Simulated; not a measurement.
# Ag2Sn4, r2SCAN: a self-consistent calculation at fixed positions

Program: an electronic-structure code (development build), plane waves with its own PAW datasets. The cell is a known structure type with other elements put in, then strained and with its atoms displaced. It was generated, and needn't be a real material.

## Input

Lengths are in Å, energies in eV and positions fractional. Keys for the starting density, mixing and convergence are left out.

```yaml
crystal:
  lattice:
    - [-3.396321, 3.416132, 2.741391]
    - [3.426205, -3.444661, 2.812803]
    - [3.38038, 3.428721, -2.776269]
  atoms:
    - { symbol: Ag, position: [0.292321, 0.277068, 0.025841] }
    - { symbol: Ag, position: [0.745125, 0.734513, 0.009989] }
    - { symbol: Sn, position: [0.644178, 0.121044, 0.817485] }
    - { symbol: Sn, position: [0.163416, 0.328226, 0.472108] }
    - { symbol: Sn, position: [0.345492, 0.88045, 0.227393] }
    - { symbol: Sn, position: [0.832053, 0.623298, 0.481929] }
kpoints:
  mp_grid: { grid: [4, 4, 4], shift: [0.5, 0.0, 0.5] }
magnetization:
  spin_polarized: false
scf:
  occupations: { method: fermi_dirac }
  lower_state_search: "off"
hamiltonian:
  pseudopotentials: { kind: paw }
  xc: r2scan
basis:
  ecutwfc: 500
```

## Result

- Free energy: -39360.7603 eV per cell, -6560.1267 eV per atom (its zero depends on the PAW datasets)
- Energy extrapolated to zero smearing: -39360.7187 eV per cell
- Valence electrons: 94
- k-points at the start of the run: 32
- Spin: not polarised

Electrons near each atom are the smooth valence density's integral over a sphere (radii in Å: Ag 1.40, Sn 1.40). The spheres may overlap, only waves up to 11 Å⁻¹ are summed, and the values aren't ionic charges.

| Atom | Electrons |
|---|---|
| Ag 1 | 18.29 |
| Ag 2 | 18.25 |
| Sn 3 | 12.23 |
| Sn 4 | 12.26 |
| Sn 5 | 12.26 |
| Sn 6 | 12.26 |

Long-wave Fourier components of the smooth valence density, as its integral over the cell times exp(-iG·r), in electrons:

| h k l | d, Å | Re | Im |
|---|---|---|---|
| 1 -1 0 | 4.837 | 18.7 | -4.57 |
| 0 0 1 | 4.815 | 16.1 | -7.61 |
| 0 1 -1 | 4.334 | 1.03 | -1.38 |
| 0 1 0 | 4.326 | -1.32 | -1.80 |
| 1 0 0 | 4.291 | -6.27 | 0.28 |
| 1 0 -1 | 4.281 | -0.42 | 3.49 |
| 1 -1 1 | 3.422 | 12.4 | -4.51 |
| 1 -1 -1 | 3.403 | 18.4 | 2.63 |
| 1 1 -1 | 2.777 | 6.66 | 3.82 |
| 1 -2 1 | 2.698 | 16.7 | -2.23 |
| 1 -2 0 | 2.691 | -28.8 | 3.69 |
| 0 1 -2 | 2.679 | -24.0 | -2.79 |
| 0 1 1 | 2.674 | 16.3 | 1.26 |
| 1 0 1 | 2.670 | -25.7 | 1.32 |

This state isn't known to be the ground state.
